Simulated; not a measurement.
# Sb3Ni2MgCu4, PBEsol: a self-consistent calculation at fixed positions

Program: an electronic-structure code (development build), plane waves with its own PAW datasets. The cell is a stack of two films. It was generated, and needn't be a real material.

## Input

Lengths are in Å, energies in eV and positions fractional. Keys for the starting density, mixing and convergence are left out.

```yaml
crystal:
  lattice:
    - [4.055162, -0.001778, 0.002509]
    - [-0.001778, 4.039063, 0.007873]
    - [0.005842, 0.01833, 9.468583]
  atoms:
    - { symbol: Sb, position: [0.517137, 0.101677, 0.093018] }
    - { symbol: Ni, position: [0.51401, 0.653513, 0.253359] }
    - { symbol: Ni, position: [0.006419, 0.116958, 0.238535] }
    - { symbol: Mg, position: [0.988162, 0.626678, 0.090532] }
    - { symbol: Cu, position: [0.205207, 0.536474, 0.654669] }
    - { symbol: Cu, position: [0.742325, 0.027626, 0.6489] }
    - { symbol: Sb, position: [0.718982, 0.49174, 0.455387] }
    - { symbol: Sb, position: [0.227364, 0.051777, 0.833385] }
    - { symbol: Cu, position: [0.715802, 0.523098, 0.812092] }
    - { symbol: Cu, position: [0.197248, 0.980729, 0.492236] }
kpoints:
  mp_grid: { grid: [5, 5, 2], shift: [0.5, 0.0, 0.5] }
magnetization:
  spin_polarized: false
scf:
  occupations: { method: fermi_dirac }
  lower_state_search: "off"
hamiltonian:
  pseudopotentials: { kind: paw }
  xc: pbesol
basis:
  ecutwfc: 420
```

## Result

- Free energy: -59099.5243 eV per cell, -5909.9524 eV per atom (its zero depends on the PAW datasets)
- Energy extrapolated to zero smearing: -59099.4538 eV per cell
- Valence electrons: 167
- k-points at the start of the run: 25
- Spin: not polarised

Electrons near each atom are the smooth valence density's integral over a sphere (radii in Å: Sb 1.40, Ni 1.38, Mg 1.40, Cu 1.40). The spheres may overlap, only waves up to 11 Å⁻¹ are summed, and the values aren't ionic charges.

| Atom | Electrons |
|---|---|
| Sb 1 | 13.53 |
| Ni 2 | 18.07 |
| Ni 3 | 17.81 |
| Mg 4 | 9.33 |
| Cu 5 | 18.75 |
| Cu 6 | 18.75 |
| Sb 7 | 13.28 |
| Sb 8 | 13.27 |
| Cu 9 | 18.57 |
| Cu 10 | 18.60 |

Long-wave Fourier components of the smooth valence density, as its integral over the cell times exp(-iG·r), in electrons:

| h k l | d, Å | Re | Im |
|---|---|---|---|
| 0 0 1 | 9.469 | -18.6 | 6.70 |
| 0 0 2 | 4.734 | -25.9 | -22.0 |
| 1 0 0 | 4.055 | 2.19 | 3.57 |
| 0 1 0 | 4.039 | 5.49 | 2.73 |
| 1 0 1 | 3.729 | -8.36 | 9.49 |
| 1 0 -1 | 3.726 | -4.64 | 3.52 |
| 0 1 1 | 3.720 | -2.18 | -12.4 |
| 0 1 -1 | 3.710 | -5.82 | 4.19 |
| 0 0 3 | 3.156 | -20.1 | 4.69 |
| 1 0 2 | 3.082 | -0.45 | -16.9 |
| 0 1 2 | 3.079 | 12.1 | -12.0 |
| 1 0 -2 | 3.078 | 6.72 | -5.82 |
| 0 1 -2 | 3.067 | 12.8 | 9.28 |
| 1 -1 0 | 2.863 | 9.94 | -7.81 |

This state isn't known to be the ground state.
